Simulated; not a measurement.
# Pr2C2Ge2, r2SCAN: a self-consistent calculation at fixed positions

Program: an electronic-structure code (development build), plane waves with its own PAW datasets. The cell is a known structure type with other elements put in, at an estimated volume. It was generated, and needn't be a real material.

## Input

Lengths are in Å, energies in eV and positions fractional. Keys for the starting density, mixing and convergence are left out.

```yaml
crystal:
  lattice:
    - [0.0, 4.087518, 0.0]
    - [4.087518, 0.0, 0.0]
    - [2.0437595, 2.0437595, -7.03500245]
  atoms:
    - { symbol: Pr, position: [0.5829, 0.5829, 0.8342] }
    - { symbol: Pr, position: [0.3329, 0.8329, 0.3342] }
    - { symbol: C, position: [0.1686, 0.1686, 0.6628] }
    - { symbol: C, position: [0.9186, 0.4186, 0.1628] }
    - { symbol: Ge, position: [0.0, 0.0, 0.0] }
    - { symbol: Ge, position: [0.75, 0.25, 0.5] }
kpoints:
  mp_grid: { grid: [5, 5, 3], shift: [0.0, 0.0, 0.5] }
magnetization:
  spin_polarized: false
scf:
  occupations: { method: gaussian, width: 0.0729 }
  lower_state_search: standard
hamiltonian:
  pseudopotentials: { kind: paw }
  xc: r2scan
basis:
  ecutwfc: 500
```

## Result

- Free energy: -23002.0810 eV per cell, -3833.6802 eV per atom (its zero depends on the PAW datasets)
- Energy extrapolated to zero smearing: -23002.0396 eV per cell
- Valence electrons: 62
- k-points at the start of the run: 24
- Spin: not polarised

Electrons near each atom are the smooth valence density's integral over a sphere (radii in Å: Pr 1.40, C 1.06, Ge 1.40). The spheres may overlap, only waves up to 11 Å⁻¹ are summed, and the values aren't ionic charges.

| Atom | Electrons |
|---|---|
| Pr 1 | 10.40 |
| Pr 2 | 10.40 |
| C 3 | 3.39 |
| C 4 | 3.39 |
| Ge 5 | 12.97 |
| Ge 6 | 12.97 |

Long-wave Fourier components of the smooth valence density, as its integral over the cell times exp(-iG·r), in electrons:

| h k l | d, Å | Re | Im |
|---|---|---|---|
| 0 1 0 | 3.925 | 7.14 | -4.63 |
| 0 1 1 | 3.925 | 7.14 | 4.62 |
| 1 0 0 | 3.925 | 4.63 | 7.14 |
| 1 0 1 | 3.925 | 4.62 | -7.14 |
| 0 0 2 | 3.518 | 12.0 | 6.96 |
| 0 1 2 | 3.082 | 1.60 | -13.1 |
| 0 1 -1 | 3.082 | 1.59 | 13.1 |
| 1 0 2 | 3.082 | 13.1 | 1.60 |
| 1 0 -1 | 3.082 | 13.1 | -1.59 |
| 1 -1 0 | 2.890 | 0.00 | -0.03 |
| 1 1 2 | 2.674 | 20.5 | 11.4 |
| 1 -1 1 | 2.674 | 20.5 | 11.4 |
| 1 -1 -1 | 2.674 | 20.5 | -11.4 |
| 1 1 0 | 2.674 | 20.6 | -11.4 |

This state isn't known to be the ground state.
